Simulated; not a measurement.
# Ir6Zr, PBE: a self-consistent calculation at fixed positions

Program: an electronic-structure code (development build), plane waves with its own PAW datasets. The cell is a crystal's, with a point defect. It was generated, and needn't be a real material.

## Input

Lengths are in Å, energies in eV and positions fractional. Keys for the starting density, mixing and convergence are left out.

```yaml
crystal:
  lattice:
    - [7.687279, -0.073307, 0.062162]
    - [-0.036654, 3.879662, 0.010582]
    - [0.031081, 0.010582, 3.891213]
  atoms:
    - { symbol: Ir, position: [0.989792, 0.486051, 0.487121] }
    - { symbol: Ir, position: [0.510295, 0.513528, 0.510768] }
    - { symbol: Ir, position: [0.243645, 0.979991, 0.520869] }
    - { symbol: Ir, position: [0.739443, 0.001379, 0.503901] }
    - { symbol: Ir, position: [0.250699, 0.497602, 0.999018] }
    - { symbol: Ir, position: [0.75675, 0.508123, 0.980323] }
    - { symbol: Zr, position: [0.006568, 0.999385, 0.003765] }
kpoints:
  mp_grid: { grid: [3, 5, 5], shift: [0.0, 0.0, 0.5] }
magnetization:
  spin_polarized: false
scf:
  occupations: { method: fermi_dirac, width: 0.0547 }
  lower_state_search: "off"
hamiltonian:
  pseudopotentials: { kind: paw }
  xc: pbe
basis:
  ecutwfc: 420
```

## Result

- Free energy: -75795.6016 eV per cell, -10827.9431 eV per atom (its zero depends on the PAW datasets)
- Energy extrapolated to zero smearing: -75795.5677 eV per cell
- Valence electrons: 114
- k-points at the start of the run: 38
- Spin: not polarised

Electrons near each atom are the smooth valence density's integral over a sphere (radii in Å: Ir 1.40, Zr 1.40). The spheres may overlap, only waves up to 11 Å⁻¹ are summed, and the values aren't ionic charges.

| Atom | Electrons |
|---|---|
| Ir 1 | 16.30 |
| Ir 2 | 15.90 |
| Ir 3 | 16.09 |
| Ir 4 | 16.10 |
| Ir 5 | 16.05 |
| Ir 6 | 16.15 |
| Zr 7 | 10.64 |

Long-wave Fourier components of the smooth valence density, as its integral over the cell times exp(-iG·r), in electrons:

| h k l | d, Å | Re | Im |
|---|---|---|---|
| 1 0 0 | 7.686 | 10.8 | 1.51 |
| 0 0 1 | 3.891 | -16.5 | 3.13 |
| 0 1 0 | 3.879 | -16.5 | 1.85 |
| 2 0 0 | 3.843 | -16.5 | -2.11 |
| 1 0 1 | 3.494 | 7.54 | -3.66 |
| 1 -1 0 | 3.490 | 5.41 | 0.18 |
| 1 0 -1 | 3.449 | 7.68 | -0.16 |
| 1 1 0 | 3.437 | 6.85 | -3.44 |
| 2 0 1 | 2.756 | -12.5 | -0.52 |
| 2 -1 0 | 2.756 | -12.7 | -1.80 |
| 0 1 1 | 2.755 | -13.0 | -0.49 |
| 0 1 -1 | 2.739 | -12.2 | -0.90 |
| 2 0 -1 | 2.712 | -12.6 | 5.11 |
| 2 1 0 | 2.704 | -11.9 | -4.52 |

This state isn't known to be the ground state.
